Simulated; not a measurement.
# RbAu4P3, a composed functional: a self-consistent calculation at fixed positions

Program: an electronic-structure code (development build), plane waves with its own PAW datasets. The cell is a known structure type with other elements put in, at an estimated volume. It was generated, and needn't be a real material.

## Input

Lengths are in Å, energies in eV and positions fractional. Keys for the starting density, mixing and convergence are left out.

```yaml
crystal:
  lattice:
    - [4.239593, 0.0, 0.0]
    - [0.0, 4.239593, 0.0]
    - [0.0, 0.0, 10.516214]
  atoms:
    - { symbol: Rb, position: [0.0, 0.0, 0.5] }
    - { symbol: Au, position: [0.0, 0.5, 0.15773] }
    - { symbol: Au, position: [0.5, 0.0, 0.15773] }
    - { symbol: Au, position: [0.0, 0.5, 0.84227] }
    - { symbol: Au, position: [0.5, 0.0, 0.84227] }
    - { symbol: P, position: [0.5, 0.5, 0.28642] }
    - { symbol: P, position: [0.5, 0.5, 0.71358] }
    - { symbol: P, position: [0.0, 0.0, 0.0] }
kpoints:
  mp_grid: { grid: [3, 3, 1], shift: [0, 0, 0] }
magnetization:
  spin_polarized: false
scf:
  occupations: { method: fermi_dirac }
hamiltonian:
  pseudopotentials: { kind: paw }
  xc:
    exchange: pbe
    correlation: pbe
    exx: { coeff: 0.23, omega: 0.146 }
basis:
  ecutwfc: 420
```

## Result

The hybrid ran on the mesh above. Its free energy and density were then corrected to a 4×4×2 mesh, by adding the change that a PBE run showed between the two meshes.

- Free energy: -58145.1940 eV per cell, -7268.1492 eV per atom (its zero depends on the PAW datasets)
- Valence electrons: 100
- k-points at the start of the run: 3
- Spin: not polarised

Electrons near each atom are the smooth valence density's integral over a sphere (radii in Å: Rb 1.40, Au 1.40, P 1.39). The spheres may overlap, only waves up to 11 Å⁻¹ are summed, and the values aren't ionic charges.

| Atom | Electrons |
|---|---|
| Rb 1 | 7.45 |
| Au 2 | 17.89 |
| Au 3 | 17.89 |
| Au 4 | 17.89 |
| Au 5 | 17.89 |
| P 6 | 4.48 |
| P 7 | 4.48 |
| P 8 | 4.37 |

Long-wave Fourier components of the smooth valence density, as its integral over the cell times exp(-iG·r), in electrons:

| h k l | d, Å | Re | Im |
|---|---|---|---|
| 0 0 1 | 10.516 | 34.1 | 0.00 |
| 0 0 2 | 5.258 | -22.1 | 0.00 |
| 0 1 0 | 4.240 | 2.74 | 0.00 |
| 1 0 0 | 4.240 | 2.74 | 0.00 |
| 0 1 1 | 3.932 | -1.53 | 0.00 |
| 0 1 -1 | 3.932 | -1.53 | 0.00 |
| 1 0 1 | 3.932 | -1.53 | 0.00 |
| 1 0 -1 | 3.932 | -1.53 | 0.00 |
| 0 0 3 | 3.505 | -51.5 | 0.00 |
| 0 1 2 | 3.300 | 10.3 | 0.00 |
| 0 1 -2 | 3.300 | 10.3 | 0.00 |
| 1 0 2 | 3.300 | 10.3 | 0.00 |
| 1 0 -2 | 3.300 | 10.3 | 0.00 |
| 1 1 0 | 2.998 | -37.5 | 0.00 |

This state isn't known to be the ground state.
